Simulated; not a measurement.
# Se6Si2, HSE06: a self-consistent calculation at fixed positions

Program: an electronic-structure code (development build), plane waves with its own PAW datasets. The cell is a known structure type with other elements put in, then strained and with its atoms displaced. It was generated, and needn't be a real material.

## Input

Lengths are in Å, energies in eV and positions fractional. Keys for the starting density, mixing and convergence are left out.

```yaml
crystal:
  lattice:
    - [3.207945, 5.428414, 0.112847]
    - [3.281815, -5.471248, -0.110684]
    - [2.326857, -0.154502, -6.804846]
  atoms:
    - { symbol: Se, position: [0.741136, 0.751753, 0.742513] }
    - { symbol: Se, position: [0.246992, 0.252426, 0.260183] }
    - { symbol: Se, position: [0.431679, 0.119737, 0.76178] }
    - { symbol: Se, position: [0.873292, 0.565504, 0.230524] }
    - { symbol: Se, position: [0.586762, 0.894677, 0.232985] }
    - { symbol: Se, position: [0.105792, 0.409833, 0.766632] }
    - { symbol: Si, position: [0.449362, 0.439077, 0.659401] }
    - { symbol: Si, position: [0.554433, 0.552737, 0.340015] }
kpoints:
  mp_grid: { grid: [2, 2, 2], shift: [0, 0, 0] }
magnetization:
  spin_polarized: false
scf:
  occupations: { method: fermi_dirac }
hamiltonian:
  pseudopotentials: { kind: paw }
  xc: hse06
basis:
  ecutwfc: 420
```

## Result

The hybrid ran on the mesh above. Its free energy and density were then corrected to a 4×4×3 mesh, by adding the change that a PBE run showed between the two meshes.

- Free energy: -34089.7543 eV per cell, -4261.2193 eV per atom (its zero depends on the PAW datasets)
- Valence electrons: 104
- k-points at the start of the run: 8
- Spin: not polarised

Electrons near each atom are the smooth valence density's integral over a sphere (radii in Å: Se 1.40, Si 1.40). The spheres may overlap, only waves up to 11 Å⁻¹ are summed, and the values aren't ionic charges.

| Atom | Electrons |
|---|---|
| Se 1 | 14.80 |
| Se 2 | 14.80 |
| Se 3 | 15.09 |
| Se 4 | 15.02 |
| Se 5 | 14.97 |
| Se 6 | 14.92 |
| Si 7 | 4.60 |
| Si 8 | 4.57 |

Long-wave Fourier components of the smooth valence density, as its integral over the cell times exp(-iG·r), in electrons:

| h k l | d, Å | Re | Im |
|---|---|---|---|
| 0 0 1 | 6.801 | 1.02 | 0.08 |
| 1 -1 0 | 5.446 | 13.3 | 1.44 |
| 1 0 0 | 5.351 | -9.35 | 2.81 |
| 0 1 0 | 5.348 | -8.32 | -2.98 |
| 0 1 1 | 5.000 | 6.19 | 1.02 |
| 1 0 1 | 4.869 | 7.40 | 0.24 |
| 1 -1 -1 | 4.339 | -5.01 | 0.28 |
| 1 -1 1 | 4.169 | -5.81 | 0.16 |
| 1 0 -1 | 3.755 | -2.42 | 1.30 |
| 0 1 -1 | 3.697 | -3.04 | -0.17 |
| 0 0 2 | 3.401 | -69.8 | -0.78 |
| 0 1 2 | 3.366 | 10.6 | 2.24 |
| 1 0 2 | 3.285 | 12.0 | -1.59 |
| 1 1 1 | 3.215 | -15.4 | -0.61 |

This state isn't known to be the ground state.
